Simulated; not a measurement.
# Rb2O6C6, a composed functional: a self-consistent calculation at fixed positions

Program: an electronic-structure code (development build), plane waves with its own PAW datasets. The cell is strained, with displaced atoms. It was generated, and needn't be a real material.

## Input

Lengths are in Å, energies in eV and positions fractional. Keys for the starting density, mixing and convergence are left out.

```yaml
crystal:
  lattice:
    - [6.109557, 4.194952, 0.133209]
    - [6.183091, -4.305173, 0.083241]
    - [0.380942, -0.026326, -3.644648]
  atoms:
    - { symbol: Rb, position: [0.66193, 0.662659, 0.919369] }
    - { symbol: Rb, position: [0.336844, 0.335433, 0.082115] }
    - { symbol: O, position: [0.326297, 0.675797, 0.498225] }
    - { symbol: O, position: [0.674139, 0.328986, 0.498526] }
    - { symbol: O, position: [0.325176, 0.005027, 0.738697] }
    - { symbol: O, position: [0.994568, 0.674661, 0.261367] }
    - { symbol: O, position: [0.675516, 0.998026, 0.256729] }
    - { symbol: O, position: [0.004968, 0.324426, 0.745601] }
    - { symbol: C, position: [0.180981, 0.823281, 0.505255] }
    - { symbol: C, position: [0.826692, 0.175404, 0.49734] }
    - { symbol: C, position: [0.174807, 0.999764, 0.630855] }
    - { symbol: C, position: [0.000472, 0.819231, 0.372857] }
    - { symbol: C, position: [0.824446, 0.001606, 0.368581] }
    - { symbol: C, position: [0.003123, 0.178616, 0.625435] }
kpoints:
  mp_grid: { grid: [3, 3, 5], shift: [0.0, 0.5, 0.5] }
magnetization:
  spin_polarized: false
scf:
  occupations: { method: fermi_dirac }
  lower_state_search: "off"
hamiltonian:
  pseudopotentials: { kind: paw }
  xc: { exchange: { slater: 0.72, rpbe: 0.28 }, correlation: vwn5 }
basis:
  ecutwfc: 420
```

## Result

- Free energy: -11272.4102 eV per cell, -805.1722 eV per atom (its zero depends on the PAW datasets)
- Energy extrapolated to zero smearing: -11272.4070 eV per cell
- Valence electrons: 78
- k-points at the start of the run: 23
- Spin: not polarised

Electrons near each atom are the smooth valence density's integral over a sphere (radii in Å: Rb 1.40, O 0.95, C 1.06). The spheres may overlap, only waves up to 11 Å⁻¹ are summed, and the values aren't ionic charges.

| Atom | Electrons |
|---|---|
| Rb 1 | 7.47 |
| Rb 2 | 7.47 |
| O 3 | 5.91 |
| O 4 | 5.83 |
| O 5 | 5.96 |
| O 6 | 5.98 |
| O 7 | 5.98 |
| O 8 | 5.96 |
| C 9 | 5.27 |
| C 10 | 5.09 |
| C 11 | 5.35 |
| C 12 | 5.29 |
| C 13 | 5.33 |
| C 14 | 5.35 |

Long-wave Fourier components of the smooth valence density, as its integral over the cell times exp(-iG·r), in electrons:

| h k l | d, Å | Re | Im |
|---|---|---|---|
| 0 1 0 | 7.036 | 6.34 | -0.12 |
| 1 0 0 | 6.929 | 6.39 | -0.12 |
| 1 1 0 | 6.124 | 6.61 | -0.38 |
| 1 -1 0 | 4.249 | -1.53 | -0.07 |
| 1 2 0 | 3.704 | -2.98 | 0.30 |
| 2 1 0 | 3.657 | -3.27 | 0.14 |
| 0 0 1 | 3.651 | -14.5 | -0.11 |
| 0 2 0 | 3.518 | -7.16 | -0.20 |
| 2 0 0 | 3.465 | -6.85 | 0.04 |
| 0 1 1 | 3.323 | 0.44 | -0.15 |
| 1 0 1 | 3.283 | 0.83 | 0.25 |
| 1 1 1 | 3.262 | 6.22 | 0.07 |
| 1 0 -1 | 3.179 | -14.9 | 0.15 |
| 0 1 -1 | 3.164 | -14.4 | -0.32 |

This state isn't known to be the ground state.
